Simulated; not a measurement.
# Nb4Cr4N4, r2SCAN: a self-consistent calculation at fixed positions

Program: an electronic-structure code (development build), plane waves with its own PAW datasets. The cell matches entry 2101587 of the Crystallography Open Database, at 0.964 times its volume per atom.

## Input

Lengths are in Å, energies in eV and positions fractional. Keys for the starting density, mixing and convergence are left out.

```yaml
crystal:
  lattice:
    - [4.23057181, 0.0, 0.0]
    - [0.0, 4.23057181, 0.0]
    - [0.0, 0.0, 7.26990626]
  atoms:
    - { symbol: Nb, position: [0.0, 0.5, 0.675] }
    - { symbol: Nb, position: [0.5, 0.0, 0.675] }
    - { symbol: Nb, position: [0.0, 0.0, 0.325] }
    - { symbol: Nb, position: [0.5, 0.5, 0.325] }
    - { symbol: Cr, position: [0.0, 0.0, 0.915] }
    - { symbol: Cr, position: [0.5, 0.5, 0.915] }
    - { symbol: Cr, position: [0.0, 0.5, 0.095] }
    - { symbol: Cr, position: [0.5, 0.0, 0.095] }
    - { symbol: "N", position: [0.0, 0.0, 0.625] }
    - { symbol: "N", position: [0.5, 0.5, 0.625] }
    - { symbol: "N", position: [0.0, 0.5, 0.375] }
    - { symbol: "N", position: [0.5, 0.0, 0.375] }
kpoints:
  mp_grid: { grid: [4, 4, 3], shift: [0.0, 0.0, 0.5] }
magnetization:
  spin_polarized: false
scf:
  occupations: { method: fermi_dirac }
  lower_state_search: "off"
hamiltonian:
  pseudopotentials: { kind: paw }
  xc: r2scan
basis:
  ecutwfc: 500
```

## Result

- Free energy: -33333.9535 eV per cell, -2777.8295 eV per atom (its zero depends on the PAW datasets)
- Energy extrapolated to zero smearing: -33333.8704 eV per cell
- Valence electrons: 128
- k-points at the start of the run: 12
- Spin: not polarised

Electrons near each atom are the smooth valence density's integral over a sphere (radii in Å: Nb 1.40, Cr 1.40, N 1.02). The spheres may overlap, only waves up to 11 Å⁻¹ are summed, and the values aren't ionic charges.

| Atom | Electrons |
|---|---|
| Nb 1 | 11.84 |
| Nb 2 | 11.84 |
| Nb 3 | 11.89 |
| Nb 4 | 11.89 |
| Cr 5 | 13.88 |
| Cr 6 | 13.88 |
| Cr 7 | 13.99 |
| Cr 8 | 13.99 |
| N 9 | 5.19 |
| N 10 | 5.19 |
| N 11 | 5.21 |
| N 12 | 5.21 |

Long-wave Fourier components of the smooth valence density, as the integral over the cell of the density times exp(-iG·r), in electrons:

| h k l | d, Å | Re | Im |
|---|---|---|---|
| 0 0 1 | 7.270 | 9.92 | -1.38 |
| 0 0 2 | 3.635 | -1.20 | -1.14 |
| 1 1 1 | 2.766 | 0.58 | 5.95 |
| 1 1 -1 | 2.766 | 0.58 | -5.95 |
| 1 -1 1 | 2.766 | 0.58 | 5.95 |
| 1 -1 -1 | 2.766 | 0.58 | -5.95 |
| 0 0 3 | 2.423 | 24.0 | 0.39 |
| 1 1 2 | 2.310 | 1.73 | 32.2 |
| 1 1 -2 | 2.310 | 1.73 | -32.2 |
| 1 -1 2 | 2.310 | 1.73 | 32.2 |
| 1 -1 -2 | 2.310 | 1.73 | -32.2 |
| 0 2 0 | 2.115 | 53.3 | 0.00 |
| 2 0 0 | 2.115 | 53.3 | 0.00 |
| 0 2 1 | 2.031 | 9.26 | -0.74 |

This state isn't known to be the ground state. Spin polarisation was switched off, and a magnetic state may lie much lower.
